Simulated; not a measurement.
# ZrB2, PBE: a self-consistent calculation at fixed positions

Program: an electronic-structure code (development build), plane waves with its own PAW datasets. The cell is disordered. It was generated, and needn't be a real material.

## Input

Lengths are in Å, energies in eV and positions fractional. Keys for the starting density, mixing and convergence are left out.

```yaml
crystal:
  lattice:
    - [2.973738, -0.345263, 0.457279]
    - [-0.061788, 3.463472, -0.325779]
    - [0.664142, -0.344539, 3.326147]
  atoms:
    - { symbol: Zr, position: [0.056433, 0.626157, 0.47587] }
    - { symbol: B, position: [0.542106, 0.109647, 0.648533] }
    - { symbol: B, position: [0.628935, 0.188676, 0.130964] }
kpoints:
  mp_grid: { grid: [6, 5, 6], shift: [0.0, 0.5, 0.0] }
magnetization:
  spin_polarized: false
scf:
  occupations: { method: fermi_dirac }
  lower_state_search: "off"
hamiltonian:
  pseudopotentials: { kind: paw }
  xc: pbe
basis:
  ecutwfc: 420
```

## Result

- Free energy: -4495.1886 eV per cell, -1498.3962 eV per atom (its zero depends on the PAW datasets)
- Energy extrapolated to zero smearing: -4495.1737 eV per cell
- Valence electrons: 18
- k-points at the start of the run: 92
- Spin: not polarised

Electrons near each atom are the smooth valence density's integral over a sphere (radii in Å: Zr 1.40, B 1.15). The spheres may overlap, only waves up to 11 Å⁻¹ are summed, and the values aren't ionic charges.

| Atom | Electrons |
|---|---|
| Zr 1 | 10.57 |
| B 2 | 3.30 |
| B 3 | 3.13 |

Long-wave Fourier components of the smooth valence density, as its integral over the cell times exp(-iG·r), in electrons:

| h k l | d, Å | Re | Im |
|---|---|---|---|
| 0 1 0 | 3.400 | -2.91 | 2.26 |
| 0 0 1 | 3.154 | -6.21 | -0.83 |
| 1 0 0 | 2.827 | 3.02 | -0.60 |
| 1 0 1 | 2.571 | -4.26 | 1.00 |
| 0 1 -1 | 2.517 | 2.73 | -4.52 |
| 1 -1 1 | 2.286 | 3.36 | 2.14 |
| 1 -1 0 | 2.269 | -5.11 | -2.32 |
| 0 1 1 | 2.151 | 2.58 | -2.04 |
| 1 1 0 | 2.090 | -1.47 | 4.07 |
| 1 1 1 | 1.876 | 1.66 | -2.48 |
| 1 0 -1 | 1.826 | -2.30 | 1.44 |
| 0 2 0 | 1.700 | -0.14 | -2.38 |
| 1 1 -1 | 1.633 | 0.61 | -1.75 |
| 1 0 2 | 1.626 | 2.02 | -0.04 |

This state isn't known to be the ground state.
